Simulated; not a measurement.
# K2As2Sn2, PBE: a self-consistent calculation at fixed positions

Program: an electronic-structure code (development build), plane waves with its own PAW datasets. The cell is strained, with displaced atoms. It was generated, and needn't be a real material.

## Input

Lengths are in Å, energies in eV and positions fractional. Keys for the starting density, mixing and convergence are left out.

```yaml
crystal:
  lattice:
    - [4.108821, -0.005346, 0.008361]
    - [-2.05904, 3.569257, 0.006448]
    - [0.026173, 0.038421, 12.848754]
  atoms:
    - { symbol: K, position: [0.327576, 0.686426, 0.004253] }
    - { symbol: K, position: [0.685825, 0.347344, 0.488554] }
    - { symbol: As, position: [0.358964, 0.705401, 0.685421] }
    - { symbol: As, position: [0.686189, 0.386758, 0.168883] }
    - { symbol: Sn, position: [0.988758, 0.037214, 0.269735] }
    - { symbol: Sn, position: [0.048967, 0.036781, 0.776672] }
kpoints:
  mp_grid: { grid: [5, 5, 2], shift: [0.5, 0.0, 0.5] }
magnetization:
  spin_polarized: false
scf:
  occupations: { method: fermi_dirac }
  lower_state_search: "off"
hamiltonian:
  pseudopotentials: { kind: paw }
  xc: pbe
basis:
  ecutwfc: 420
```

## Result

- Free energy: -24838.4215 eV per cell, -4139.7369 eV per atom (its zero depends on the PAW datasets)
- Energy extrapolated to zero smearing: -24838.4192 eV per cell
- Valence electrons: 76
- k-points at the start of the run: 25
- Spin: not polarised

Electrons near each atom are the smooth valence density's integral over a sphere (radii in Å: K 1.40, As 1.40, Sn 1.40). The spheres may overlap, only waves up to 11 Å⁻¹ are summed, and the values aren't ionic charges.

| Atom | Electrons |
|---|---|
| K 1 | 7.87 |
| K 2 | 7.83 |
| As 3 | 14.12 |
| As 4 | 14.10 |
| Sn 5 | 12.25 |
| Sn 6 | 12.29 |

Long-wave Fourier components of the smooth valence density, as the integral over the cell of the density times exp(-iG·r), in electrons:

| h k l | d, Å | Re | Im |
|---|---|---|---|
| 0 0 1 | 12.848 | 1.98 | -0.24 |
| 0 0 2 | 6.424 | -24.6 | -13.8 |
| 0 0 3 | 4.283 | -1.81 | -4.96 |
| 0 1 0 | 3.567 | 1.06 | -0.26 |
| 1 -1 0 | 3.564 | 1.76 | 0.22 |
| 1 0 0 | 3.556 | 1.81 | -0.33 |
| 0 1 1 | 3.442 | -17.7 | 6.74 |
| 1 -1 1 | 3.435 | -13.6 | -2.22 |
| 1 -1 -1 | 3.434 | 15.0 | 2.15 |
| 1 0 1 | 3.433 | 20.8 | -5.26 |
| 0 1 -1 | 3.431 | 14.8 | -2.72 |
| 1 0 -1 | 3.422 | -19.7 | 0.48 |
| 0 0 4 | 3.212 | 19.1 | 11.2 |
| 0 1 2 | 3.126 | -11.1 | 14.3 |

This state isn't known to be the ground state.
